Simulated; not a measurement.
# V2Cl2O2, LDA with spin-orbit coupling: a self-consistent calculation at fixed positions

Program: an electronic-structure code (development build), plane waves with its own PAW datasets. The cell is strained, with displaced atoms. It was generated, and needn't be a real material.

## Input

Lengths are in Å, energies in eV and positions fractional. Keys for the starting density, mixing and convergence are left out.

```yaml
crystal:
  lattice:
    - [3.72928, 0.064298, -0.051259]
    - [0.056133, 3.300836, 0.061399]
    - [-0.107264, 0.147172, 8.114606]
  atoms:
    - { symbol: V, position: [0.969072, 0.57857, 0.115466] }
    - { symbol: V, position: [0.491972, 0.028904, 0.880314] }
    - { symbol: Cl, position: [0.984911, 0.953946, 0.329842] }
    - { symbol: Cl, position: [0.473432, 0.48523, 0.691865] }
    - { symbol: O, position: [0.983958, 0.994337, 0.971593] }
    - { symbol: O, position: [0.484903, 0.527627, 0.053007] }
kpoints:
  mp_grid: { grid: [5, 6, 3], shift: [0.0, 0.5, 0.0] }
magnetization:
  noncollinear: true
  spin_orbit: true
scf:
  occupations: { method: cold, width: 0.0252 }
hamiltonian:
  pseudopotentials: { kind: paw_fr }
  xc: lda
basis:
  ecutwfc: 420
```

## Result

- Free energy: -8923.6669 eV per cell, -1487.2778 eV per atom (its zero depends on the PAW datasets)
- Energy extrapolated to zero smearing: -8923.6666 eV per cell
- Valence electrons: 52
- k-points at the start of the run: 45
- Spin: spinor wavefunctions, with every site's spin moment under 0.01 μB

Electrons near each atom are the smooth valence density's integral over a sphere (radii in Å: V 1.40, Cl 1.28, O 0.95). The spheres may overlap, only waves up to 11 Å⁻¹ are summed, and the values aren't ionic charges.

| Atom | Electrons |
|---|---|
| V 1 | 13.21 |
| V 2 | 12.73 |
| Cl 3 | 6.24 |
| Cl 4 | 6.32 |
| O 5 | 5.77 |
| O 6 | 5.71 |

Long-wave Fourier components of the smooth valence density, as its integral over the cell times exp(-iG·r), in electrons:

| h k l | d, Å | Re | Im |
|---|---|---|---|
| 0 0 1 | 8.108 | 23.5 | -0.28 |
| 0 0 2 | 4.054 | 4.46 | -0.42 |
| 1 0 0 | 3.727 | -0.24 | 1.07 |
| 1 0 -1 | 3.422 | -2.56 | 18.0 |
| 1 0 1 | 3.351 | 1.82 | -15.6 |
| 0 1 0 | 3.298 | 0.86 | 4.35 |
| 0 1 1 | 3.095 | 5.58 | 8.84 |
| 0 1 -1 | 3.015 | -4.72 | -4.05 |
| 1 0 -2 | 2.783 | 0.73 | 7.32 |
| 1 0 2 | 2.706 | 2.54 | -6.39 |
| 0 0 3 | 2.703 | 2.11 | -2.90 |
| 0 1 2 | 2.606 | 5.36 | 22.4 |
| 1 1 0 | 2.514 | -1.49 | 5.04 |
| 0 1 -2 | 2.513 | -3.38 | -20.0 |

This state isn't known to be the ground state.
